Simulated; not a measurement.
# Na2O2Hg, a composed functional: a self-consistent calculation at fixed positions

Program: an electronic-structure code (development build), plane waves with its own PAW datasets. The cell is strained, with displaced atoms. It was generated, and needn't be a real material.

## Input

Lengths are in Å, energies in eV and positions fractional. Keys for the starting density, mixing and convergence are left out.

```yaml
crystal:
  lattice:
    - [-0.025587, 3.295572, 0.051871]
    - [3.495638, -0.025587, -0.023615]
    - [1.781038, 1.533925, -6.45794]
  atoms:
    - { symbol: Na, position: [0.355951, 0.366939, 0.33821] }
    - { symbol: Na, position: [0.682434, 0.663469, 0.637119] }
    - { symbol: O, position: [0.063333, 0.115099, 0.699188] }
    - { symbol: O, position: [0.833008, 0.835788, 0.293027] }
    - { symbol: Hg, position: [0.037996, 0.991513, 0.008793] }
kpoints:
  mp_grid: { grid: [6, 5, 3], shift: [0.5, 0.5, 0.0] }
magnetization:
  spin_polarized: false
scf:
  occupations: { method: fermi_dirac }
  lower_state_search: "off"
hamiltonian:
  pseudopotentials: { kind: paw }
  xc:
    exchange: { pbe: { weight: 1.0, kappa: 0.699, mu: 0.1161 } }
    correlation: { pbe: { weight: 1.0, beta: 0.0593 } }
basis:
  ecutwfc: 420
```

## Result

- Free energy: -17707.8804 eV per cell, -3541.5761 eV per atom (its zero depends on the PAW datasets)
- Energy extrapolated to zero smearing: -17707.8804 eV per cell
- Valence electrons: 50
- k-points at the start of the run: 45
- Spin: not polarised

Electrons near each atom are the smooth valence density's integral over a sphere (radii in Å: Na 1.40, O 0.95, Hg 1.40). The spheres may overlap, only waves up to 11 Å⁻¹ are summed, and the values aren't ionic charges.

| Atom | Electrons |
|---|---|
| Na 1 | 8.48 |
| Na 2 | 8.52 |
| O 3 | 5.57 |
| O 4 | 5.69 |
| Hg 5 | 19.00 |

Long-wave Fourier components of the smooth valence density, as the integral over the cell of the density times exp(-iG·r), in electrons:

| h k l | d, Å | Re | Im |
|---|---|---|---|
| 0 0 1 | 6.469 | 4.66 | -1.76 |
| 0 1 1 | 3.386 | 14.8 | 0.99 |
| 0 1 0 | 3.363 | 11.4 | 2.48 |
| 0 0 2 | 3.235 | 1.04 | -2.48 |
| 1 0 0 | 3.216 | 12.4 | 0.01 |
| 1 0 1 | 3.169 | 10.8 | -2.21 |
| 0 1 2 | 2.733 | 15.6 | -1.58 |
| 0 1 -1 | 2.698 | 16.2 | -1.97 |
| 1 0 -1 | 2.658 | 16.6 | -6.60 |
| 1 0 2 | 2.579 | 14.9 | -6.22 |
| 1 -1 0 | 2.415 | 28.7 | -1.95 |
| 1 1 1 | 2.380 | 27.1 | -0.55 |
| 1 -1 -1 | 2.287 | 0.38 | -1.50 |
| 1 1 0 | 2.243 | 4.45 | -0.82 |

This state isn't known to be the ground state.
